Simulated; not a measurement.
# MnO3Bi, r2SCAN: a self-consistent calculation at fixed positions

Program: an electronic-structure code (development build), plane waves with its own PAW datasets. The cell is a known structure type with other elements put in, at an estimated volume. It was generated, and needn't be a real material.

## Input

Lengths are in Å, energies in eV and positions fractional. Keys for the starting density, mixing and convergence are left out.

```yaml
crystal:
  lattice:
    - [3.97323904, 0.0, 0.0]
    - [0.0, 3.97323904, 0.0]
    - [0.0, 0.0, 3.97323904]
  atoms:
    - { symbol: Mn, position: [0.0, 0.0, 0.0], spin: 4.0 }
    - { symbol: O, position: [0.5, 0.0, 0.0] }
    - { symbol: O, position: [0.0, 0.5, 0.0] }
    - { symbol: O, position: [0.0, 0.0, 0.5] }
    - { symbol: Bi, position: [0.5, 0.5, 0.5] }
kpoints:
  mp_grid: { grid: [5, 5, 5], shift: [0.5, 0.5, 0.5] }
magnetization:
  spin_polarized: true
scf:
  occupations: { method: fermi_dirac, width: 0.0118 }
hamiltonian:
  pseudopotentials: { kind: paw }
  xc: r2scan
basis:
  ecutwfc: 500
```

## Result

- Free energy: -18020.4779 eV per cell, -3604.0956 eV per atom (its zero depends on the PAW datasets)
- Energy extrapolated to zero smearing: -18020.4773 eV per cell
- Valence electrons: 48
- k-points at the start of the run: 10
- Spin: collinear
- Total spin moment of the cell: about 3.9 μB

Electrons near each atom are the smooth valence density's integral over a sphere (radii in Å: Mn 1.40, O 0.95, Bi 1.40). The spheres may overlap, only waves up to 11 Å⁻¹ are summed, and the values aren't ionic charges. The spin moments are the program's own, from other spheres that don't overlap.

| Atom | Electrons | Spin moment, μB |
|---|---|---|
| Mn 1 | 15.05 | 3.33 |
| O 2 | 5.66 | 0.01 |
| O 3 | 5.66 | 0.01 |
| O 4 | 5.66 | 0.01 |
| Bi 5 | 12.31 | 0.04 |

Long-wave Fourier components of the smooth valence density, as the integral over the cell of the density times exp(-iG·r), in electrons:

| h k l | d, Å | Re | Im |
|---|---|---|---|
| 0 0 1 | 3.973 | 7.05 | 0.00 |
| 0 1 0 | 3.973 | 7.05 | 0.00 |
| 1 0 0 | 3.973 | 7.05 | 0.00 |
| 0 1 1 | 2.809 | 12.8 | 0.00 |
| 0 1 -1 | 2.809 | 12.8 | 0.00 |
| 1 0 1 | 2.809 | 12.8 | 0.00 |
| 1 0 -1 | 2.809 | 12.8 | 0.00 |
| 1 1 0 | 2.809 | 12.8 | 0.00 |
| 1 -1 0 | 2.809 | 12.8 | 0.00 |
| 1 1 1 | 2.294 | -7.86 | 0.00 |
| 1 1 -1 | 2.294 | -7.86 | 0.00 |
| 1 -1 1 | 2.294 | -7.86 | 0.00 |
| 1 -1 -1 | 2.294 | -7.86 | 0.00 |
| 0 0 2 | 1.987 | 20.8 | 0.00 |

This state isn't known to be the ground state.
